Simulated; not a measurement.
# Sr2Pd2As2, a composed functional: a self-consistent calculation at fixed positions

Program: an electronic-structure code (development build), plane waves with its own PAW datasets. The cell is a known structure type with other elements put in, then strained and with its atoms displaced. It was generated, and needn't be a real material.

## Input

Lengths are in Å, energies in eV and positions fractional. Keys for the starting density, mixing and convergence are left out.

```yaml
crystal:
  lattice:
    - [4.427012, 0.003871, -0.019943]
    - [-2.210153, 3.741323, 0.064815]
    - [-0.036508, 0.115932, 7.988378]
  atoms:
    - { symbol: Sr, position: [0.991344, 0.977981, 0.004977] }
    - { symbol: Sr, position: [0.021715, 0.990532, 0.501228] }
    - { symbol: Pd, position: [0.326175, 0.611476, 0.756636] }
    - { symbol: Pd, position: [0.645833, 0.304128, 0.272618] }
    - { symbol: As, position: [0.398134, 0.680626, 0.265328] }
    - { symbol: As, position: [0.69255, 0.327552, 0.761712] }
kpoints:
  mp_grid: { grid: [5, 5, 3], shift: [0.0, 0.5, 0.5] }
magnetization:
  spin_polarized: false
scf:
  occupations: { method: fermi_dirac }
  lower_state_search: "off"
hamiltonian:
  pseudopotentials: { kind: paw }
  xc:
    exchange: { pbe: { weight: 1.0, kappa: 0.765, mu: 0.1341 } }
    correlation: pbe
basis:
  ecutwfc: 420
```

## Result

- Free energy: -30425.1814 eV per cell, -5070.8636 eV per atom (its zero depends on the PAW datasets)
- Energy extrapolated to zero smearing: -30425.0950 eV per cell
- Valence electrons: 86
- k-points at the start of the run: 38
- Spin: not polarised

Electrons near each atom are the smooth valence density's integral over a sphere (radii in Å: Sr 1.40, Pd 1.40, As 1.40). The spheres may overlap, only waves up to 11 Å⁻¹ are summed, and the values aren't ionic charges.

| Atom | Electrons |
|---|---|
| Sr 1 | 8.10 |
| Sr 2 | 8.13 |
| Pd 3 | 17.40 |
| Pd 4 | 17.46 |
| As 5 | 14.30 |
| As 6 | 14.21 |

Long-wave Fourier components of the smooth valence density, as its integral over the cell times exp(-iG·r), in electrons:

| h k l | d, Å | Re | Im |
|---|---|---|---|
| 0 0 1 | 7.986 | -2.01 | -0.01 |
| 0 0 2 | 3.993 | -38.1 | 8.59 |
| 1 0 0 | 3.813 | -16.2 | 2.12 |
| 1 -1 0 | 3.807 | -8.68 | 2.86 |
| 0 1 0 | 3.742 | -13.4 | -2.63 |
| 1 -1 -1 | 3.467 | 5.00 | 2.06 |
| 1 0 1 | 3.451 | 6.25 | 7.11 |
| 1 0 -1 | 3.432 | -3.32 | -6.11 |
| 0 1 1 | 3.427 | -0.48 | -5.39 |
| 1 -1 1 | 3.406 | -3.69 | -0.02 |
| 0 1 -1 | 3.351 | 0.86 | 6.91 |
| 1 -1 -2 | 2.787 | 23.6 | -1.59 |
| 0 1 2 | 2.771 | 30.3 | 0.09 |
| 1 0 2 | 2.768 | 28.6 | -6.74 |

This state isn't known to be the ground state.
